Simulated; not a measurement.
# La3NbO6, PBE: a self-consistent calculation at fixed positions

Program: an electronic-structure code (development build), plane waves with its own PAW datasets. The cell is a known structure type with other elements put in, then strained and with its atoms displaced. It was generated, and needn't be a real material.

## Input

Lengths are in Å, energies in eV and positions fractional. Keys for the starting density, mixing and convergence are left out.

```yaml
crystal:
  lattice:
    - [1.721626, 2.987393, 4.818533]
    - [1.713011, -2.972251, 4.812263]
    - [3.415185, -0.000122, -4.808434]
  atoms:
    - { symbol: La, position: [0.276086, 0.282866, 0.771577] }
    - { symbol: La, position: [0.755241, 0.784593, 0.298842] }
    - { symbol: La, position: [0.030209, 0.964292, 0.996514] }
    - { symbol: Nb, position: [0.488176, 0.480924, 0.475882] }
    - { symbol: O, position: [0.30435, 0.23119, 0.387276] }
    - { symbol: O, position: [0.707971, 0.734233, 0.651084] }
    - { symbol: O, position: [0.281327, 0.789506, 0.731557] }
    - { symbol: O, position: [0.272519, 0.739448, 0.291184] }
    - { symbol: O, position: [0.697472, 0.244406, 0.23824] }
    - { symbol: O, position: [0.741215, 0.291814, 0.727902] }
kpoints:
  mp_grid: { grid: [4, 4, 4], shift: [0.0, 0.5, 0.0] }
magnetization:
  spin_polarized: false
scf:
  occupations: { method: fermi_dirac }
  lower_state_search: "off"
hamiltonian:
  pseudopotentials: { kind: paw }
  xc: pbe
basis:
  ecutwfc: 420
```

## Result

- Free energy: -26718.0807 eV per cell, -2671.8081 eV per atom (its zero depends on the PAW datasets)
- Energy extrapolated to zero smearing: -26717.9598 eV per cell
- Valence electrons: 82
- k-points at the start of the run: 32
- Spin: not polarised

Electrons near each atom are the smooth valence density's integral over a sphere (radii in Å: La 1.40, Nb 1.40, O 0.95). The spheres may overlap, only waves up to 11 Å⁻¹ are summed, and the values aren't ionic charges.

| Atom | Electrons |
|---|---|
| La 1 | 8.27 |
| La 2 | 8.20 |
| La 3 | 8.61 |
| Nb 4 | 12.78 |
| O 5 | 5.79 |
| O 6 | 5.73 |
| O 7 | 5.74 |
| O 8 | 5.81 |
| O 9 | 5.76 |
| O 10 | 5.75 |

Long-wave Fourier components of the smooth valence density, as its integral over the cell times exp(-iG·r), in electrons:

| h k l | d, Å | Re | Im |
|---|---|---|---|
| 1 0 0 | 4.864 | -10.7 | -2.02 |
| 0 1 0 | 4.848 | -2.63 | 0.44 |
| 0 0 1 | 4.832 | -13.3 | 0.02 |
| 1 1 -1 | 4.813 | -3.11 | 1.26 |
| 1 0 -1 | 4.192 | 12.8 | -2.35 |
| 0 1 -1 | 4.192 | 10.6 | 0.88 |
| 1 1 0 | 4.189 | 13.3 | 3.23 |
| 1 -1 0 | 2.980 | 9.34 | -4.32 |
| 1 0 1 | 2.971 | 13.5 | 1.29 |
| 0 1 1 | 2.964 | 10.7 | -1.80 |
| 2 1 -1 | 2.962 | 11.2 | -3.36 |
| 1 2 -1 | 2.955 | 9.59 | -3.01 |
| 1 1 -2 | 2.949 | 5.34 | 3.30 |
| 1 -1 1 | 2.539 | -6.72 | -0.06 |

This state isn't known to be the ground state.
